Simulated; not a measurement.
# As2Zn2TlO8, r2SCAN: a self-consistent calculation at fixed positions

Program: an electronic-structure code (development build), plane waves with its own PAW datasets. The cell is a known structure type with other elements put in, at an estimated volume. It was generated, and needn't be a real material.

## Input

Lengths are in Å, energies in eV and positions fractional. Keys for the starting density, mixing and convergence are left out.

```yaml
crystal:
  lattice:
    - [5.223176, 0.0, 0.0]
    - [0.390528, 6.856362, 0.0]
    - [-2.046024, -1.761581, 4.723476]
  atoms:
    - { symbol: As, position: [0.8647, 0.2761, 0.138] }
    - { symbol: As, position: [0.1353, 0.7239, 0.862] }
    - { symbol: Zn, position: [0.2303, 0.1857, 0.7357] }
    - { symbol: Zn, position: [0.7697, 0.8143, 0.2643] }
    - { symbol: Tl, position: [0.5, 0.5, 0.5] }
    - { symbol: O, position: [0.6336, 0.1554, 0.7986] }
    - { symbol: O, position: [0.3664, 0.8446, 0.2014] }
    - { symbol: O, position: [0.1838, 0.3332, 0.129] }
    - { symbol: O, position: [0.8162, 0.6668, 0.871] }
    - { symbol: O, position: [0.733, 0.5045, 0.2921] }
    - { symbol: O, position: [0.267, 0.4955, 0.7079] }
    - { symbol: O, position: [0.9082, 0.1212, 0.3429] }
    - { symbol: O, position: [0.0918, 0.8788, 0.6571] }
kpoints:
  mp_grid: { grid: [4, 3, 4], shift: [0.0, 0.0, 0.0] }
magnetization:
  spin_polarized: false
scf:
  occupations: { method: tetrahedron }
  lower_state_search: "off"
hamiltonian:
  pseudopotentials: { kind: paw }
  xc: r2scan
basis:
  ecutwfc: 500
```

## Result

- Free energy: -32381.4578 eV per cell, -2490.8814 eV per atom (its zero depends on the PAW datasets)
- Valence electrons: 115
- k-points at the start of the run: 26
- Spin: not polarised

Electrons near each atom are the smooth valence density's integral over a sphere (radii in Å: As 1.40, Zn 1.40, Tl 1.40, O 0.95). The spheres may overlap, only waves up to 11 Å⁻¹ are summed, and the values aren't ionic charges.

| Atom | Electrons |
|---|---|
| As 1 | 16.18 |
| As 2 | 16.18 |
| Zn 3 | 11.31 |
| Zn 4 | 11.31 |
| Tl 5 | 11.85 |
| O 6 | 5.74 |
| O 7 | 5.74 |
| O 8 | 5.81 |
| O 9 | 5.81 |
| O 10 | 5.86 |
| O 11 | 5.86 |
| O 12 | 5.77 |
| O 13 | 5.77 |

Long-wave Fourier components of the smooth valence density, as its integral over the cell times exp(-iG·r), in electrons:

| h k l | d, Å | Re | Im |
|---|---|---|---|
| 0 1 0 | 6.424 | -9.09 | 0.00 |
| 1 0 0 | 4.823 | 13.9 | 0.00 |
| 0 0 1 | 4.723 | 6.22 | 0.00 |
| 0 1 -1 | 4.662 | 6.87 | 0.00 |
| 1 0 -1 | 4.287 | -17.9 | 0.00 |
| 1 1 -1 | 4.048 | 14.2 | 0.00 |
| 1 -1 0 | 4.022 | 7.21 | 0.00 |
| 1 1 0 | 3.711 | 9.36 | 0.00 |
| 0 1 1 | 3.295 | -1.38 | 0.00 |
| 0 2 -1 | 3.233 | -49.1 | 0.00 |
| 1 -1 -1 | 3.223 | -38.8 | 0.00 |
| 0 2 0 | 3.212 | -22.2 | 0.00 |
| 1 2 -1 | 2.935 | 12.8 | 0.00 |
| 1 -1 1 | 2.923 | -1.77 | 0.00 |

This state isn't known to be the ground state.
